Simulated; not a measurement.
# Tm2Fe6, PBE +U: a self-consistent calculation at fixed positions

Program: an electronic-structure code (development build), plane waves with its own PAW datasets. The cell is a known structure type with other elements put in, at an estimated volume. It was generated, and needn't be a real material.

## Input

Lengths are in Å, energies in eV and positions fractional. Keys for the starting density, mixing and convergence are left out.

```yaml
crystal:
  lattice:
    - [3.80899403, 0.0, 0.0]
    - [0.0, 3.80899403, 0.0]
    - [0.0, 0.0, 7.61798806]
  atoms:
    - { symbol: Tm, position: [0.0, 0.0, 0.0], spin: 2.0 }
    - { symbol: Tm, position: [0.0, 0.0, 0.5], spin: 2.0 }
    - { symbol: Fe, position: [0.0, 0.5, 0.25], spin: 4.0 }
    - { symbol: Fe, position: [0.0, 0.5, 0.75], spin: 4.0 }
    - { symbol: Fe, position: [0.5, 0.0, 0.25], spin: 4.0 }
    - { symbol: Fe, position: [0.5, 0.0, 0.75], spin: 4.0 }
    - { symbol: Fe, position: [0.5, 0.5, 0.0], spin: 4.0 }
    - { symbol: Fe, position: [0.5, 0.5, 0.5], spin: 4.0 }
kpoints:
  mp_grid: { grid: [5, 5, 3], shift: [0.5, 0.5, 0.0] }
magnetization:
  spin_polarized: true
scf:
  occupations: { method: gaussian, width: 0.0501 }
hamiltonian:
  pseudopotentials: { kind: paw }
  xc: pbe
  hubbard:
    projectors: all-electron-ortho-atomic
    sites: [{ species: Fe, l: d, u_eff: 4.07 }]
basis:
  ecutwfc: 420
```

## Result

- Free energy: -52688.0656 eV per cell, -6586.0082 eV per atom (its zero depends on the PAW datasets)
- Energy extrapolated to zero smearing: -52688.0597 eV per cell
- Valence electrons: 142
- k-points at the start of the run: 38 (the crystal's symmetry wasn't imposed)
- Spin: collinear
- Total spin moment of the cell: about 17.5 μB

Electrons near each atom are the smooth valence density's integral over a sphere (radii in Å: Tm 1.40, Fe 1.40). The spheres may overlap, only waves up to 11 Å⁻¹ are summed, and the values aren't ionic charges. The spin moments are the program's own, from other spheres that don't overlap.

| Atom | Electrons | Spin moment, μB |
|---|---|---|
| Tm 1 | 21.45 | 1.35 |
| Tm 2 | 21.45 | 1.34 |
| Fe 3 | 15.83 | 2.56 |
| Fe 4 | 15.83 | 2.56 |
| Fe 5 | 15.83 | 2.56 |
| Fe 6 | 15.83 | 2.56 |
| Fe 7 | 15.83 | 2.56 |
| Fe 8 | 15.83 | 2.56 |

Long-wave Fourier components of the smooth valence density, as its integral over the cell times exp(-iG·r), in electrons:

| h k l | d, Å | Re | Im |
|---|---|---|---|
| 0 0 2 | 3.809 | 9.97 | 0.00 |
| 0 1 0 | 3.809 | 9.97 | 0.00 |
| 1 0 0 | 3.809 | 9.97 | 0.00 |
| 0 1 2 | 2.693 | 7.86 | 0.00 |
| 0 1 -2 | 2.693 | 7.97 | 0.00 |
| 1 0 2 | 2.693 | 7.97 | 0.00 |
| 1 0 -2 | 2.693 | 7.87 | 0.00 |
| 1 1 0 | 2.693 | 7.97 | 0.00 |
| 1 -1 0 | 2.693 | 7.87 | 0.00 |
| 1 1 2 | 2.199 | 80.2 | 0.00 |
| 1 1 -2 | 2.199 | 80.2 | 0.00 |
| 1 -1 2 | 2.199 | 80.2 | 0.00 |
| 1 -1 -2 | 2.199 | 80.2 | 0.00 |
| 0 0 4 | 1.905 | 69.9 | 0.00 |

This state isn't known to be the ground state. An open f shell has many self-consistent states, and a run often ends in a higher one.
